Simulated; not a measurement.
# Cl6Pt2, PBEsol: a self-consistent calculation at fixed positions

Program: an electronic-structure code (development build), plane waves with its own PAW datasets. The cell is a known structure type with other elements put in, then strained and with its atoms displaced. It was generated, and needn't be a real material.

## Input

Lengths are in Å, energies in eV and positions fractional. Keys for the starting density, mixing and convergence are left out.

```yaml
crystal:
  lattice:
    - [6.209806, -0.007056, -0.019791]
    - [3.111052, -5.380127, -0.013977]
    - [2.022454, -0.006741, -5.918329]
  atoms:
    - { symbol: Cl, position: [0.428737, 0.624669, 0.233178] }
    - { symbol: Cl, position: [0.956008, 0.675778, 0.787278] }
    - { symbol: Cl, position: [0.581098, 0.33757, 0.754222] }
    - { symbol: Cl, position: [0.027969, 0.34111, 0.253572] }
    - { symbol: Pt, position: [0.175019, 0.679037, 0.988171] }
    - { symbol: Pt, position: [0.837541, 0.324177, 0.999851] }
    - { symbol: Cl, position: [0.200643, 0.045639, 0.780531] }
    - { symbol: Cl, position: [0.753061, 0.021707, 0.228773] }
kpoints:
  mp_grid: { grid: [4, 4, 3], shift: [0.5, 0.0, 0.5] }
magnetization:
  spin_polarized: false
scf:
  occupations: { method: fermi_dirac, width: 0.0222 }
  lower_state_search: "off"
hamiltonian:
  pseudopotentials: { kind: paw }
  xc: pbesol
basis:
  ecutwfc: 420
```

## Result

- Free energy: -31134.3474 eV per cell, -3891.7934 eV per atom (its zero depends on the PAW datasets)
- Energy extrapolated to zero smearing: -31134.3416 eV per cell
- Valence electrons: 78
- k-points at the start of the run: 24
- Spin: not polarised

Electrons near each atom are the smooth valence density's integral over a sphere (radii in Å: Cl 1.28, Pt 1.40). The spheres may overlap, only waves up to 11 Å⁻¹ are summed, and the values aren't ionic charges.

| Atom | Electrons |
|---|---|
| Cl 1 | 6.20 |
| Cl 2 | 6.33 |
| Cl 3 | 6.12 |
| Cl 4 | 6.17 |
| Pt 5 | 17.02 |
| Pt 6 | 17.09 |
| Cl 7 | 6.31 |
| Cl 8 | 6.17 |

Long-wave Fourier components of the smooth valence density, as the integral over the cell of the density times exp(-iG·r), in electrons:

| h k l | d, Å | Re | Im |
|---|---|---|---|
| 0 0 1 | 5.912 | 34.8 | 0.94 |
| 0 1 0 | 5.377 | -14.7 | -2.76 |
| 1 1 0 | 5.156 | 20.3 | 0.04 |
| 1 0 0 | 5.149 | 17.2 | 0.48 |
| 1 1 1 | 4.594 | 13.5 | -0.41 |
| 1 0 1 | 4.585 | 18.3 | 1.10 |
| 0 1 1 | 3.981 | -11.8 | 1.82 |
| 0 1 -1 | 3.975 | -9.92 | 0.41 |
| 1 1 -1 | 3.428 | 15.4 | -0.10 |
| 1 0 -1 | 3.428 | 9.08 | -1.98 |
| 1 2 0 | 3.061 | -25.3 | 1.03 |
| 1 -1 0 | 3.057 | -20.9 | 0.81 |
| 2 1 1 | 3.056 | 17.0 | -0.82 |
| 1 1 2 | 2.957 | 9.24 | -1.76 |

This state isn't known to be the ground state.
